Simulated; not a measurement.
# O2S6Na6P2, a composed functional: a self-consistent calculation at fixed positions

Program: an electronic-structure code (development build), plane waves with its own PAW datasets. The cell is strained, with displaced atoms. It was generated, and needn't be a real material.

## Input

Lengths are in Å, energies in eV and positions fractional. Keys for the starting density, mixing and convergence are left out.

```yaml
crystal:
  lattice:
    - [4.673707, 5.674139, 0.006289]
    - [4.674122, -5.674481, -0.005381]
    - [-0.000567, -0.005996, -5.826371]
  atoms:
    - { symbol: O, position: [0.792252, 0.194803, 0.384213] }
    - { symbol: O, position: [0.187231, 0.795, 0.883859] }
    - { symbol: S, position: [0.620302, 0.365115, 0.74814] }
    - { symbol: S, position: [0.375737, 0.609689, 0.219139] }
    - { symbol: Na, position: [0.323483, 0.086146, 0.758685] }
    - { symbol: Na, position: [0.697101, 0.917765, 0.250977] }
    - { symbol: Na, position: [0.921686, 0.685772, 0.751488] }
    - { symbol: Na, position: [0.07294, 0.304022, 0.251365] }
    - { symbol: S, position: [0.683726, 0.952729, 0.756706] }
    - { symbol: S, position: [0.315925, 0.045515, 0.265177] }
    - { symbol: S, position: [0.048407, 0.302904, 0.763764] }
    - { symbol: S, position: [0.966088, 0.6875, 0.270662] }
    - { symbol: P, position: [0.804946, 0.204019, 0.6514] }
    - { symbol: P, position: [0.216893, 0.792457, 0.149053] }
    - { symbol: Na, position: [0.364623, 0.651645, 0.721664] }
    - { symbol: Na, position: [0.637649, 0.365623, 0.188742] }
kpoints:
  mp_grid: { grid: [3, 3, 3], shift: [0.5, 0.5, 0.0] }
magnetization:
  spin_polarized: false
scf:
  occupations: { method: fermi_dirac, width: 0.0178 }
  lower_state_search: "off"
hamiltonian:
  pseudopotentials: { kind: paw }
  xc: { exchange: r2scan, correlation: pbe }
basis:
  ecutwfc: 500
```

## Result

- Free energy: -17039.8023 eV per cell, -1064.9876 eV per atom (its zero depends on the PAW datasets)
- Energy extrapolated to zero smearing: -17039.8023 eV per cell
- Valence electrons: 112
- k-points at the start of the run: 14
- Spin: not polarised

Electrons near each atom are the smooth valence density's integral over a sphere (radii in Å: O 0.95, S 1.32, Na 1.40, P 1.39). The spheres may overlap, only waves up to 11 Å⁻¹ are summed, and the values aren't ionic charges.

| Atom | Electrons |
|---|---|
| O 1 | 5.94 |
| O 2 | 5.95 |
| S 3 | 5.59 |
| S 4 | 5.62 |
| Na 5 | 8.34 |
| Na 6 | 8.34 |
| Na 7 | 8.38 |
| Na 8 | 8.34 |
| S 9 | 5.61 |
| S 10 | 5.59 |
| S 11 | 5.68 |
| S 12 | 5.61 |
| P 13 | 6.86 |
| P 14 | 6.84 |
| Na 15 | 8.40 |
| Na 16 | 8.37 |

Long-wave Fourier components of the smooth valence density, as the integral over the cell of the density times exp(-iG·r), in electrons:

| h k l | d, Å | Re | Im |
|---|---|---|---|
| 0 1 0 | 7.215 | 2.67 | -0.29 |
| 1 0 0 | 7.215 | 1.84 | 0.34 |
| 0 0 1 | 5.826 | 2.45 | 0.64 |
| 1 -1 0 | 5.674 | -16.2 | -0.12 |
| 1 1 0 | 4.674 | 6.36 | 1.05 |
| 1 0 -1 | 4.536 | -10.1 | -7.51 |
| 0 1 1 | 4.536 | -10.5 | 7.80 |
| 0 1 -1 | 4.530 | 6.86 | 7.23 |
| 1 0 1 | 4.530 | 7.12 | -9.30 |
| 1 -1 -1 | 4.069 | -9.72 | -7.48 |
| 1 -1 1 | 4.061 | 10.0 | -10.1 |
| 1 1 -1 | 3.646 | 2.05 | 0.61 |
| 1 1 1 | 3.645 | 1.90 | -0.94 |
| 0 2 0 | 3.608 | -17.6 | -1.34 |

This state isn't known to be the ground state.
